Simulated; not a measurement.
# W2In2B2, r2SCAN: a self-consistent calculation at fixed positions

Program: an electronic-structure code (development build), plane waves with its own PAW datasets. The cell is a known structure type with other elements put in, then strained and with its atoms displaced. It was generated, and needn't be a real material.

## Input

Lengths are in Å, energies in eV and positions fractional. Keys for the starting density, mixing and convergence are left out.

```yaml
crystal:
  lattice:
    - [3.550062, 0.08732, -0.01737]
    - [1.585398, -7.596941, -0.058532]
    - [0.016829, -0.022239, -3.474427]
  atoms:
    - { symbol: W, position: [0.945683, 0.185186, 0.769427] }
    - { symbol: W, position: [0.112166, 0.84484, 0.220465] }
    - { symbol: In, position: [0.321041, 0.370549, 0.301687] }
    - { symbol: In, position: [0.70578, 0.615724, 0.761992] }
    - { symbol: B, position: [0.48488, 0.055373, 0.259404] }
    - { symbol: B, position: [0.594207, 0.915187, 0.729253] }
kpoints:
  mp_grid: { grid: [5, 3, 5], shift: [0.0, 0.0, 0.5] }
magnetization:
  spin_polarized: false
scf:
  occupations: { method: fermi_dirac }
  lower_state_search: "off"
hamiltonian:
  pseudopotentials: { kind: paw }
  xc: r2scan
basis:
  ecutwfc: 500
```

## Result

- Free energy: -32327.9037 eV per cell, -5387.9840 eV per atom (its zero depends on the PAW datasets)
- Energy extrapolated to zero smearing: -32327.8811 eV per cell
- Valence electrons: 60
- k-points at the start of the run: 38
- Spin: not polarised

Electrons near each atom are the smooth valence density's integral over a sphere (radii in Å: W 1.40, In 1.40, B 1.15). The spheres may overlap, only waves up to 11 Å⁻¹ are summed, and the values aren't ionic charges.

| Atom | Electrons |
|---|---|
| W 1 | 12.23 |
| W 2 | 12.30 |
| In 3 | 11.70 |
| In 4 | 11.59 |
| B 5 | 2.77 |
| B 6 | 2.74 |

Long-wave Fourier components of the smooth valence density, as its integral over the cell times exp(-iG·r), in electrons:

| h k l | d, Å | Re | Im |
|---|---|---|---|
| 0 1 0 | 7.633 | -0.13 | -1.44 |
| 0 2 0 | 3.817 | -6.88 | 2.35 |
| 1 0 0 | 3.493 | 5.60 | -1.44 |
| 0 0 1 | 3.474 | 0.25 | 0.49 |
| 1 1 0 | 3.418 | 3.98 | -3.16 |
| 0 1 1 | 3.178 | 3.73 | 0.38 |
| 0 1 -1 | 3.146 | 0.80 | 4.60 |
| 1 -1 0 | 2.980 | 11.4 | -1.07 |
| 1 2 0 | 2.844 | 10.7 | 0.40 |
| 0 2 1 | 2.586 | 20.1 | -3.32 |
| 0 2 -1 | 2.552 | -21.4 | -1.02 |
| 0 3 0 | 2.544 | -2.09 | 4.56 |
| 1 0 1 | 2.472 | -15.1 | 3.78 |
| 1 0 -1 | 2.455 | 19.6 | -0.31 |

This state isn't known to be the ground state.
